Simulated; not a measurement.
# Mn2P8As, a composed functional: a self-consistent calculation at fixed positions

Program: an electronic-structure code (development build), plane waves with its own PAW datasets. The cell is a crystal's, with a point defect. It was generated, and needn't be a real material.

## Input

Lengths are in Å, energies in eV and positions fractional. Keys for the starting density, mixing and convergence are left out.

```yaml
crystal:
  lattice:
    - [6.067278, 0.128566, 0.150982]
    - [-2.19964, 4.705117, -0.03694]
    - [-1.68572, -1.32983, 5.520278]
  atoms:
    - { symbol: Mn, position: [0.231439, 0.224646, 0.72777] }
    - { symbol: Mn, position: [0.778938, 0.796747, 0.276622] }
    - { symbol: P, position: [0.48035, 0.919924, 0.316782] }
    - { symbol: P, position: [0.507417, 0.048353, 0.683323] }
    - { symbol: P, position: [0.037897, 0.606695, 0.195191] }
    - { symbol: P, position: [0.953302, 0.407437, 0.807796] }
    - { symbol: P, position: [0.428633, 0.311563, 0.155402] }
    - { symbol: P, position: [0.576879, 0.689455, 0.846204] }
    - { symbol: P, position: [0.128939, 0.27158, 0.347153] }
    - { symbol: P, position: [0.880341, 0.755363, 0.670373] }
    - { symbol: As, position: [0.208255, 0.700511, 0.684644] }
kpoints:
  mp_grid: { grid: [4, 4, 3], shift: [0.0, 0.0, 0.5] }
magnetization:
  spin_polarized: false
scf:
  occupations: { method: methfessel_paxton, width: 0.0165 }
  lower_state_search: "off"
hamiltonian:
  pseudopotentials: { kind: paw }
  xc: { exchange: rpbe, correlation: lda }
basis:
  ecutwfc: 420
```

## Result

- Free energy: -18945.1703 eV per cell, -1722.2882 eV per atom (its zero depends on the PAW datasets)
- Energy extrapolated to zero smearing: -18945.1702 eV per cell
- Valence electrons: 85
- k-points at the start of the run: 26
- Spin: not polarised

Electrons near each atom are the smooth valence density's integral over a sphere (radii in Å: Mn 1.40, P 1.39, As 1.40). The spheres may overlap, only waves up to 11 Å⁻¹ are summed, and the values aren't ionic charges.

| Atom | Electrons |
|---|---|
| Mn 1 | 15.30 |
| Mn 2 | 15.13 |
| P 3 | 4.92 |
| P 4 | 5.56 |
| P 5 | 4.92 |
| P 6 | 5.35 |
| P 7 | 4.62 |
| P 8 | 5.06 |
| P 9 | 4.92 |
| P 10 | 5.29 |
| As 11 | 15.56 |

Long-wave Fourier components of the smooth valence density, as its integral over the cell times exp(-iG·r), in electrons:

| h k l | d, Å | Re | Im |
|---|---|---|---|
| 0 0 1 | 5.565 | -9.49 | 12.2 |
| 1 0 0 | 5.238 | 5.71 | -12.7 |
| 1 0 -1 | 4.664 | -30.4 | 2.62 |
| 1 -1 0 | 4.646 | 10.1 | 1.59 |
| 0 1 0 | 4.631 | -0.11 | 12.3 |
| 0 1 -1 | 4.030 | -13.2 | -0.28 |
| 1 -1 -1 | 3.696 | 0.15 | 9.35 |
| 1 -1 1 | 3.450 | 3.04 | -10.6 |
| 1 0 1 | 3.306 | 23.5 | 6.14 |
| 0 1 1 | 3.223 | 6.12 | -8.18 |
| 1 1 -1 | 2.988 | -3.17 | -9.17 |
| 2 -1 0 | 2.900 | -0.64 | 9.39 |
| 1 1 0 | 2.889 | -18.5 | 7.17 |
| 1 0 -2 | 2.886 | 7.92 | 7.99 |

This state isn't known to be the ground state.
